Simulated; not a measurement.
# InO3H3, B3LYP: a self-consistent calculation at fixed positions

Program: an electronic-structure code (development build), plane waves with its own PAW datasets. The system is an isolated atom, molecule or cluster in a periodic box.

## Input

Lengths are in Å, energies in eV and positions fractional. Keys for the starting density, mixing and convergence are left out.

```yaml
crystal:
  lattice:
    - [13.771175, 0.0, 0.0]
    - [0.0, 14.499273, 0.0]
    - [0.0, 0.0, 14.776119]
  atoms:
    - { symbol: In, position: [0.586103097, 0.489439745, 0.480817533] }
    - { symbol: O, position: [0.578475234, 0.547669522, 0.611436046] }
    - { symbol: H, position: [0.51691003, 0.582125969, 0.61425279] }
    - { symbol: O, position: [0.569692088, 0.573234245, 0.38574721] }
    - { symbol: H, position: [0.503729978, 0.606887402, 0.388241432] }
    - { symbol: O, position: [0.47465941, 0.393112598, 0.479695356] }
    - { symbol: H, position: [0.413896903, 0.424997699, 0.480558093] }
kpoints:
  mp_grid: { grid: [1, 1, 1], shift: [0, 0, 0] }
magnetization:
  spin_polarized: false
scf:
  occupations: { method: fermi_dirac }
hamiltonian:
  pseudopotentials: { kind: paw }
  xc: b3lyp
basis:
  ecutwfc: 420
```

## Result

- Free energy: -7365.2721 eV per cell, -1052.1817 eV per atom (its zero depends on the PAW datasets)
- Valence electrons: 34
- k-points at the start of the run: 1
- Spin: not polarised

Electrons near each atom are the smooth valence density's integral over a sphere (radii in Å: In 1.40, O 0.95, H 0.66). The spheres may overlap, only waves up to 11 Å⁻¹ are summed, and the values aren't ionic charges.

| Atom | Electrons |
|---|---|
| In 1 | 11.70 |
| O 2 | 5.76 |
| H 3 | 1.01 |
| O 4 | 5.83 |
| H 5 | 0.89 |
| O 6 | 5.80 |
| H 7 | 1.08 |

Long-wave Fourier components of the smooth valence density, as its integral over the cell times exp(-iG·r), in electrons:

| h k l | d, Å | Re | Im |
|---|---|---|---|
| 0 0 1 | 14.776 | -29.7 | -2.36 |
| 0 1 0 | 14.499 | -30.6 | 0.47 |
| 1 0 0 | 13.771 | -30.1 | 10.5 |
| 0 1 1 | 10.349 | 26.8 | 2.65 |
| 0 1 -1 | 10.349 | 26.7 | -1.01 |
| 1 0 1 | 10.074 | 26.6 | -6.60 |
| 1 0 -1 | 10.074 | 26.0 | -11.0 |
| 1 1 0 | 9.985 | 24.3 | -10.2 |
| 1 -1 0 | 9.985 | 29.6 | -9.93 |
| 1 1 1 | 8.273 | -21.8 | 6.08 |
| 1 1 -1 | 8.273 | -21.2 | 8.99 |
| 1 -1 1 | 8.273 | -25.8 | 7.58 |
| 1 -1 -1 | 8.273 | -25.5 | 11.5 |
| 0 0 2 | 7.388 | 19.3 | 4.29 |

This state isn't known to be the ground state.
